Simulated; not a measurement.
# Au4Lu4, PBE: a self-consistent calculation at fixed positions

Program: an electronic-structure code (development build), plane waves with its own PAW datasets. The cell is a known structure type with other elements put in, at an estimated volume, with no exact symmetry. It was generated, and needn't be a real material.

## Input

Lengths are in Å, energies in eV and positions fractional. Keys for the starting density, mixing and convergence are left out.

```yaml
crystal:
  lattice:
    - [7.15344899, 3.56638458, -0.01521296]
    - [-0.01484233, 7.16245381, -0.00039953]
    - [-0.00750635, -0.00019927, 3.5878794]
  atoms:
    - { symbol: Au, position: [0.000682, 0.99602, 0.993831] }
    - { symbol: Au, position: [0.999463, 0.499195, 0.00524] }
    - { symbol: Au, position: [0.495316, 0.252916, 0.003702] }
    - { symbol: Au, position: [0.495096, 0.752884, 0.023725] }
    - { symbol: Lu, position: [0.245451, 0.130543, 0.501161] }
    - { symbol: Lu, position: [0.247813, 0.625419, 0.494718] }
    - { symbol: Lu, position: [0.757528, 0.37782, 0.495133] }
    - { symbol: Lu, position: [0.75029, 0.877194, 0.49648] }
kpoints:
  mp_grid: { grid: [3, 3, 5], shift: [0.0, 0.0, 0.0] }
magnetization:
  spin_polarized: false
scf:
  occupations: { method: fermi_dirac }
  lower_state_search: "off"
hamiltonian:
  pseudopotentials: { kind: paw }
  xc: pbe
basis:
  ecutwfc: 420
```

## Result

- Free energy: -111533.9230 eV per cell, -13941.7404 eV per atom (its zero depends on the PAW datasets)
- Energy extrapolated to zero smearing: -111533.8677 eV per cell
- Valence electrons: 176
- k-points at the start of the run: 23
- Spin: not polarised

Electrons near each atom are the smooth valence density's integral over a sphere (radii in Å: Au 1.40, Lu 1.40). The spheres may overlap, only waves up to 11 Å⁻¹ are summed, and the values aren't ionic charges.

| Atom | Electrons |
|---|---|
| Au 1 | 17.88 |
| Au 2 | 17.90 |
| Au 3 | 17.87 |
| Au 4 | 17.86 |
| Lu 5 | 22.78 |
| Lu 6 | 22.78 |
| Lu 7 | 22.77 |
| Lu 8 | 22.77 |

Long-wave Fourier components of the smooth valence density, as its integral over the cell times exp(-iG·r), in electrons:

| h k l | d, Å | Re | Im |
|---|---|---|---|
| 1 0 0 | 7.161 | 2.11 | -1.08 |
| 0 1 0 | 6.417 | -0.59 | -0.10 |
| 1 1 0 | 6.395 | -1.07 | -0.27 |
| 1 -1 0 | 3.980 | 0.04 | 0.87 |
| 2 1 0 | 3.965 | 1.23 | -1.30 |
| 0 0 1 | 3.588 | -21.5 | -3.74 |
| 1 2 0 | 3.581 | -21.2 | 3.36 |
| 2 0 0 | 3.580 | -21.2 | 1.86 |
| 1 0 -1 | 3.213 | -1.90 | -2.92 |
| 0 2 0 | 3.208 | -0.23 | 1.67 |
| 1 0 1 | 3.202 | -1.07 | 1.46 |
| 2 2 0 | 3.198 | -3.05 | 0.30 |
| 0 1 1 | 3.134 | 2.36 | 1.91 |
| 1 1 -1 | 3.132 | 2.04 | 0.38 |

This state isn't known to be the ground state.
